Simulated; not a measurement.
# Ge2Si4, ωPBEh: a self-consistent calculation at fixed positions

Program: an electronic-structure code (development build), plane waves with its own PAW datasets. The cell is a known structure type with other elements put in, then strained and with its atoms displaced. It was generated, and needn't be a real material.

## Input

Lengths are in Å, energies in eV and positions fractional. Keys for the starting density, mixing and convergence are left out.

```yaml
crystal:
  lattice:
    - [0.027416, 4.820864, -0.002546]
    - [4.744356, 0.027416, -0.034037]
    - [2.416595, 2.426437, -4.341546]
  atoms:
    - { symbol: Ge, position: [0.515445, 0.502451, 0.99846] }
    - { symbol: Si, position: [0.375597, 0.870186, 0.750944] }
    - { symbol: Si, position: [0.127433, 0.139497, 0.235917] }
    - { symbol: Si, position: [0.864818, 0.354933, 0.731391] }
    - { symbol: Si, position: [0.619522, 0.5799, 0.27993] }
    - { symbol: Ge, position: [0.262335, 0.770561, 0.491183] }
kpoints:
  mp_grid: { grid: [3, 3, 3], shift: [0, 0, 0] }
magnetization:
  spin_polarized: false
scf:
  occupations: { method: fermi_dirac }
hamiltonian:
  pseudopotentials: { kind: paw }
  xc: wpbeh
basis:
  ecutwfc: 420
```

## Result

The hybrid ran on the mesh above. Its free energy and density were then corrected to a 4×4×4 mesh, by adding the change that a PBE run showed between the two meshes.

- Free energy: -11126.4501 eV per cell, -1854.4083 eV per atom (its zero depends on the PAW datasets)
- Valence electrons: 44
- k-points at the start of the run: 14
- Spin: not polarised

Electrons near each atom are the smooth valence density's integral over a sphere (radii in Å: Ge 1.40, Si 1.40). The spheres may overlap, only waves up to 11 Å⁻¹ are summed, and the values aren't ionic charges.

| Atom | Electrons |
|---|---|
| Ge 1 | 14.53 |
| Si 2 | 4.00 |
| Si 3 | 3.92 |
| Si 4 | 3.62 |
| Si 5 | 3.86 |
| Ge 6 | 14.38 |

Long-wave Fourier components of the smooth valence density, as its integral over the cell times exp(-iG·r), in electrons:

| h k l | d, Å | Re | Im |
|---|---|---|---|
| 0 0 1 | 4.323 | -0.45 | -0.50 |
| 1 0 1 | 4.212 | -11.0 | 11.7 |
| 1 0 0 | 4.209 | -12.4 | -10.2 |
| 0 1 1 | 4.184 | -12.1 | -10.8 |
| 0 1 0 | 4.134 | -10.2 | 10.7 |
| 1 1 1 | 3.401 | 0.01 | 0.82 |
| 1 -1 0 | 3.362 | -0.03 | -1.45 |
| 1 1 2 | 2.687 | 17.9 | 1.09 |
| 1 -1 -1 | 2.666 | 18.4 | 1.97 |
| 1 1 0 | 2.659 | 18.3 | -5.65 |
| 1 -1 1 | 2.642 | 17.9 | -2.33 |
| 0 1 2 | 2.479 | -8.77 | 8.65 |
| 1 0 2 | 2.475 | -8.44 | -8.24 |
| 1 0 -1 | 2.473 | -7.37 | 9.41 |

This state isn't known to be the ground state.
